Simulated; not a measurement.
# IrCa2, r2SCAN: a self-consistent calculation at fixed positions

Program: an electronic-structure code (development build), plane waves with its own PAW datasets. The cell is a known structure type with other elements put in, at an estimated volume. It was generated, and needn't be a real material.

## Input

Lengths are in Å, energies in eV and positions fractional. Keys for the starting density, mixing and convergence are left out.

```yaml
crystal:
  lattice:
    - [3.717865, 0.0, 0.0]
    - [-1.858932, 3.219767, 0.0]
    - [-1.858932, 1.073252, 6.318173]
  atoms:
    - { symbol: Ir, position: [0.0, 0.0, 0.0] }
    - { symbol: Ca, position: [0.2662, 0.7338, 0.7986] }
    - { symbol: Ca, position: [0.7338, 0.2662, 0.2014] }
kpoints:
  mp_grid: { grid: [6, 6, 3], shift: [0.0, 0.0, 0.0] }
magnetization:
  spin_polarized: false
scf:
  occupations: { method: fermi_dirac, width: 0.1307 }
  lower_state_search: "off"
hamiltonian:
  pseudopotentials: { kind: paw }
  xc: r2scan
basis:
  ecutwfc: 500
```

## Result

- Free energy: -15590.5805 eV per cell, -5196.8602 eV per atom (its zero depends on the PAW datasets)
- Energy extrapolated to zero smearing: -15590.5488 eV per cell
- Valence electrons: 37
- k-points at the start of the run: 34
- Spin: not polarised

Electrons near each atom are the smooth valence density's integral over a sphere (radii in Å: Ir 1.40, Ca 1.40). The spheres may overlap, only waves up to 11 Å⁻¹ are summed, and the values aren't ionic charges.

| Atom | Electrons |
|---|---|
| Ir 1 | 16.52 |
| Ca 2 | 9.02 |
| Ca 3 | 9.02 |

Long-wave Fourier components of the smooth valence density, as its integral over the cell times exp(-iG·r), in electrons:

| h k l | d, Å | Re | Im |
|---|---|---|---|
| 0 0 1 | 6.318 | 20.4 | 0.00 |
| 1 0 0 | 3.174 | 9.51 | 0.00 |
| 1 -1 -1 | 3.174 | 9.51 | 0.00 |
| 0 1 0 | 3.174 | 9.51 | 0.00 |
| 0 0 2 | 3.159 | 0.90 | 0.00 |
| 1 0 -1 | 3.049 | -0.94 | 0.00 |
| 1 -1 0 | 3.049 | -0.94 | 0.00 |
| 0 1 1 | 3.049 | -0.94 | 0.00 |
| 1 0 1 | 2.663 | 18.2 | 0.00 |
| 0 1 -1 | 2.663 | 18.2 | 0.00 |
| 1 -1 -2 | 2.663 | 18.2 | 0.00 |
| 1 0 -2 | 2.454 | 3.37 | 0.00 |
| 0 1 2 | 2.454 | 3.37 | 0.00 |
| 1 -1 1 | 2.454 | 3.38 | 0.00 |

This state isn't known to be the ground state.
